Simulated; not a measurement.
# Hg4Nd2, PBE: a self-consistent calculation at fixed positions

Program: an electronic-structure code (development build), plane waves with its own PAW datasets. The cell is disordered. It was generated, and needn't be a real material.

## Input

Lengths are in Å, energies in eV and positions fractional. Keys for the starting density, mixing and convergence are left out.

```yaml
crystal:
  lattice:
    - [4.8751, -0.278024, 0.223894]
    - [0.3722, 6.056398, -0.994436]
    - [-0.559809, 0.40344, 5.109997]
  atoms:
    - { symbol: Hg, position: [0.674271, 0.769177, 0.848989] }
    - { symbol: Hg, position: [0.155486, 0.814023, 0.659605] }
    - { symbol: Hg, position: [0.141533, 0.242751, 0.630686] }
    - { symbol: Hg, position: [0.66777, 0.347903, 0.822397] }
    - { symbol: Nd, position: [0.611584, 0.009754, 0.364299] }
    - { symbol: Nd, position: [0.209694, 0.534472, 0.146483] }
kpoints:
  mp_grid: { grid: [4, 3, 4], shift: [0.0, 0.0, 0.5] }
magnetization:
  spin_polarized: false
scf:
  occupations: { method: fermi_dirac }
  lower_state_search: "off"
hamiltonian:
  pseudopotentials: { kind: paw }
  xc: pbe
basis:
  ecutwfc: 420
```

## Result

- Free energy: -69912.2081 eV per cell, -11652.0347 eV per atom (its zero depends on the PAW datasets)
- Energy extrapolated to zero smearing: -69911.5633 eV per cell
- Valence electrons: 108
- k-points at the start of the run: 24
- Spin: not polarised

Electrons near each atom are the smooth valence density's integral over a sphere (radii in Å: Hg 1.40, Nd 1.40). The spheres may overlap, only waves up to 11 Å⁻¹ are summed, and the values aren't ionic charges.

| Atom | Electrons |
|---|---|
| Hg 1 | 18.90 |
| Hg 2 | 18.86 |
| Hg 3 | 18.85 |
| Hg 4 | 18.85 |
| Nd 5 | 11.60 |
| Nd 6 | 11.57 |

Long-wave Fourier components of the smooth valence density, as its integral over the cell times exp(-iG·r), in electrons:

| h k l | d, Å | Re | Im |
|---|---|---|---|
| 0 1 0 | 6.124 | -0.09 | 3.47 |
| 0 0 1 | 5.124 | -3.87 | 39.1 |
| 1 0 0 | 4.877 | -1.25 | -0.71 |
| 0 1 -1 | 4.117 | -17.1 | 8.42 |
| 1 -1 0 | 3.832 | -0.80 | 3.86 |
| 1 1 0 | 3.798 | -2.05 | 0.60 |
| 0 1 1 | 3.766 | -17.3 | 6.75 |
| 1 0 -1 | 3.659 | -6.47 | 14.1 |
| 1 0 1 | 3.418 | -17.2 | 22.6 |
| 1 1 -1 | 3.224 | -16.9 | -7.06 |
| 1 -1 1 | 3.073 | 18.0 | 12.5 |
| 1 -1 -1 | 3.064 | -13.5 | -11.0 |
| 0 2 0 | 3.062 | -25.2 | 19.4 |
| 1 1 1 | 2.904 | 17.9 | 10.8 |

This state isn't known to be the ground state.
